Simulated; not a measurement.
# ReBr6Sn2, r2SCAN: a self-consistent calculation at fixed positions

Program: an electronic-structure code (development build), plane waves with its own PAW datasets. The cell is a known structure type with other elements put in, at an estimated volume. It was generated, and needn't be a real material.

## Input

Lengths are in Å, energies in eV and positions fractional. Keys for the starting density, mixing and convergence are left out.

```yaml
crystal:
  lattice:
    - [0.0, 5.12331934, 5.12331934]
    - [5.12331934, 0.0, 5.12331934]
    - [5.12331934, 5.12331934, 0.0]
  atoms:
    - { symbol: Re, position: [0.0, 0.0, 0.0] }
    - { symbol: Br, position: [0.761, 0.239, 0.239] }
    - { symbol: Br, position: [0.239, 0.761, 0.239] }
    - { symbol: Br, position: [0.239, 0.761, 0.761] }
    - { symbol: Br, position: [0.761, 0.239, 0.761] }
    - { symbol: Br, position: [0.239, 0.239, 0.761] }
    - { symbol: Br, position: [0.761, 0.761, 0.239] }
    - { symbol: Sn, position: [0.25, 0.25, 0.25] }
    - { symbol: Sn, position: [0.75, 0.75, 0.75] }
kpoints:
  mp_grid: { grid: [3, 3, 3], shift: [0.0, 0.0, 0.0] }
magnetization:
  spin_polarized: false
scf:
  occupations: { method: methfessel_paxton, width: 0.0894 }
  lower_state_search: "off"
hamiltonian:
  pseudopotentials: { kind: paw }
  xc: r2scan
basis:
  ecutwfc: 500
```

## Result

- Free energy: -39716.9698 eV per cell, -4412.9966 eV per atom (its zero depends on the PAW datasets)
- Energy extrapolated to zero smearing: -39716.9698 eV per cell
- Valence electrons: 85
- k-points at the start of the run: 4
- Spin: not polarised

Electrons near each atom are the smooth valence density's integral over a sphere (radii in Å: Re 1.40, Br 1.40, Sn 1.40). The spheres may overlap, only waves up to 11 Å⁻¹ are summed, and the values aren't ionic charges.

| Atom | Electrons |
|---|---|
| Re 1 | 13.87 |
| Br 2 | 6.15 |
| Br 3 | 6.15 |
| Br 4 | 6.15 |
| Br 5 | 6.15 |
| Br 6 | 6.15 |
| Br 7 | 6.15 |
| Sn 8 | 11.76 |
| Sn 9 | 11.76 |

Long-wave Fourier components of the smooth valence density, as its integral over the cell times exp(-iG·r), in electrons:

| h k l | d, Å | Re | Im |
|---|---|---|---|
| 0 1 0 | 5.916 | 14.9 | 0.00 |
| 1 0 0 | 5.916 | 14.9 | 0.00 |
| 1 1 1 | 5.916 | 14.9 | 0.00 |
| 0 0 1 | 5.916 | 14.9 | 0.00 |
| 0 1 1 | 5.123 | 0.42 | 0.00 |
| 1 0 1 | 5.123 | 0.42 | 0.00 |
| 1 1 0 | 5.123 | 0.42 | 0.00 |
| 1 -1 0 | 3.623 | 20.6 | 0.00 |
| 1 2 1 | 3.623 | 20.6 | 0.00 |
| 2 1 1 | 3.623 | 20.6 | 0.00 |
| 0 1 -1 | 3.623 | 20.6 | 0.00 |
| 1 0 -1 | 3.623 | 20.6 | 0.00 |
| 1 1 2 | 3.623 | 20.6 | 0.00 |
| 0 2 1 | 3.090 | 8.12 | 0.00 |

This state isn't known to be the ground state.
